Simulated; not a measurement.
# N4Be4Ca2, PBE: a self-consistent calculation at fixed positions

Program: an electronic-structure code (development build), plane waves with its own PAW datasets. The cell is strained, with displaced atoms. It was generated, and needn't be a real material.

## Input

Lengths are in Å, energies in eV and positions fractional. Keys for the starting density, mixing and convergence are left out.

```yaml
crystal:
  lattice:
    - [-2.828418, 2.773049, 3.467929]
    - [2.832528, -2.798028, 3.491446]
    - [2.816652, 2.786263, -3.488123]
  atoms:
    - { symbol: "N", position: [0.341504, 0.835251, 0.147368] }
    - { symbol: "N", position: [0.817468, 0.663978, 0.497898] }
    - { symbol: "N", position: [0.660249, 0.147685, 0.811076] }
    - { symbol: "N", position: [0.163944, 0.374821, 0.507186] }
    - { symbol: Be, position: [0.864381, 0.35311, 0.207434] }
    - { symbol: Be, position: [0.341574, 0.149024, 0.498252] }
    - { symbol: Be, position: [0.106617, 0.625451, 0.722948] }
    - { symbol: Be, position: [0.588627, 0.900845, 0.503306] }
    - { symbol: Ca, position: [0.245477, 0.303355, 0.018919] }
    - { symbol: Ca, position: [0.774868, 0.730044, 0.994568] }
kpoints:
  mp_grid: { grid: [4, 4, 5], shift: [0.5, 0.0, 0.5] }
magnetization:
  spin_polarized: false
scf:
  occupations: { method: fermi_dirac }
  lower_state_search: "off"
hamiltonian:
  pseudopotentials: { kind: paw }
  xc: pbe
basis:
  ecutwfc: 420
```

## Result

- Free energy: -5549.5210 eV per cell, -554.9521 eV per atom (its zero depends on the PAW datasets)
- Energy extrapolated to zero smearing: -5549.5210 eV per cell
- Valence electrons: 48
- k-points at the start of the run: 40
- Spin: not polarised

Electrons near each atom are the smooth valence density's integral over a sphere (radii in Å: N 1.02, Be 1.31, Ca 1.40). The spheres may overlap, only waves up to 11 Å⁻¹ are summed, and the values aren't ionic charges.

| Atom | Electrons |
|---|---|
| N 1 | 4.99 |
| N 2 | 4.95 |
| N 3 | 5.18 |
| N 4 | 5.16 |
| Be 5 | 3.77 |
| Be 6 | 3.22 |
| Be 7 | 4.43 |
| Be 8 | 4.44 |
| Ca 9 | 8.55 |
| Ca 10 | 8.53 |

Long-wave Fourier components of the smooth valence density, as the integral over the cell of the density times exp(-iG·r), in electrons:

| h k l | d, Å | Re | Im |
|---|---|---|---|
| 0 1 0 | 4.388 | -3.71 | 0.99 |
| 1 0 -1 | 4.383 | 2.36 | -0.50 |
| 0 1 -1 | 4.359 | -0.91 | -0.13 |
| 1 0 0 | 4.328 | 0.70 | 0.03 |
| 1 -1 0 | 3.971 | 6.12 | 1.61 |
| 0 0 1 | 3.954 | 7.55 | 0.13 |
| 1 1 -1 | 3.480 | 6.36 | 0.58 |
| 1 -1 -1 | 2.825 | 4.03 | 0.95 |
| 1 -1 1 | 2.780 | 4.04 | -0.84 |
| 0 2 -1 | 2.625 | -14.5 | 1.28 |
| 1 1 -2 | 2.618 | -13.4 | 0.18 |
| 2 0 -1 | 2.609 | -13.2 | 2.20 |
| 1 1 0 | 2.607 | -14.0 | 2.20 |
| 1 -2 0 | 2.375 | -12.4 | -1.74 |

This state isn't known to be the ground state.
